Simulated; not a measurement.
# F6CdNi, a composed functional: a self-consistent calculation at fixed positions

Program: an electronic-structure code (development build), plane waves with its own PAW datasets. The cell is a known structure type with other elements put in, then strained and with its atoms displaced. It was generated, and needn't be a real material.

## Input

Lengths are in Å, energies in eV and positions fractional. Keys for the starting density, mixing and convergence are left out.

```yaml
crystal:
  lattice:
    - [5.051388, 0.010361, -0.042649]
    - [-2.516722, 4.216426, 0.094685]
    - [-2.563322, 1.482698, 4.958357]
  atoms:
    - { symbol: F, position: [0.237337, 0.072292, 0.783275] }
    - { symbol: F, position: [0.917692, 0.376797, 0.800322] }
    - { symbol: F, position: [0.611864, 0.741732, 0.78186] }
    - { symbol: F, position: [0.761895, 0.924633, 0.2208] }
    - { symbol: F, position: [0.063269, 0.600509, 0.206538] }
    - { symbol: F, position: [0.374183, 0.229794, 0.219282] }
    - { symbol: Cd, position: [0.502086, 0.488704, 0.496504] }
    - { symbol: Ni, position: [0.985162, 0.989122, 0.995501] }
kpoints:
  mp_grid: { grid: [4, 5, 4], shift: [0.5, 0.0, 0.0] }
magnetization:
  spin_polarized: false
scf:
  occupations: { method: fermi_dirac, width: 0.0355 }
  lower_state_search: "off"
hamiltonian:
  pseudopotentials: { kind: paw }
  xc: { exchange: { rpw86: 0.6, rpbe: 0.4 }, correlation: pbe }
basis:
  ecutwfc: 420
```

## Result

- Free energy: -19021.0562 eV per cell, -2377.6320 eV per atom (its zero depends on the PAW datasets)
- Energy extrapolated to zero smearing: -19021.0562 eV per cell
- Valence electrons: 80
- k-points at the start of the run: 40
- Spin: not polarised

Electrons near each atom are the smooth valence density's integral over a sphere (radii in Å: F 0.96, Cd 1.40, Ni 1.38). The spheres may overlap, only waves up to 11 Å⁻¹ are summed, and the values aren't ionic charges.

| Atom | Electrons |
|---|---|
| F 1 | 6.63 |
| F 2 | 6.67 |
| F 3 | 6.64 |
| F 4 | 6.64 |
| F 5 | 6.65 |
| F 6 | 6.64 |
| Cd 7 | 18.64 |
| Ni 8 | 18.41 |

Long-wave Fourier components of the smooth valence density, as its integral over the cell times exp(-iG·r), in electrons:

| h k l | d, Å | Re | Im |
|---|---|---|---|
| 0 0 1 | 4.910 | 7.69 | -0.06 |
| 1 -1 -1 | 4.186 | 0.23 | 1.11 |
| 1 0 0 | 4.169 | 2.03 | 1.85 |
| 0 1 0 | 4.021 | 1.28 | -0.61 |
| 1 0 -1 | 3.736 | 32.3 | 1.19 |
| 0 1 1 | 3.716 | 29.7 | 2.00 |
| 1 -1 0 | 3.679 | 31.5 | -1.18 |
| 1 -1 -2 | 2.849 | 23.9 | -1.79 |
| 1 0 1 | 2.813 | 25.7 | 1.17 |
| 0 1 -1 | 2.729 | 23.9 | 1.19 |
| 2 -1 -1 | 2.525 | 9.08 | -0.71 |
| 1 1 0 | 2.462 | 9.33 | 1.15 |
| 0 0 2 | 2.455 | -2.11 | 1.81 |
| 0 1 2 | 2.455 | -0.45 | 0.20 |

This state isn't known to be the ground state.
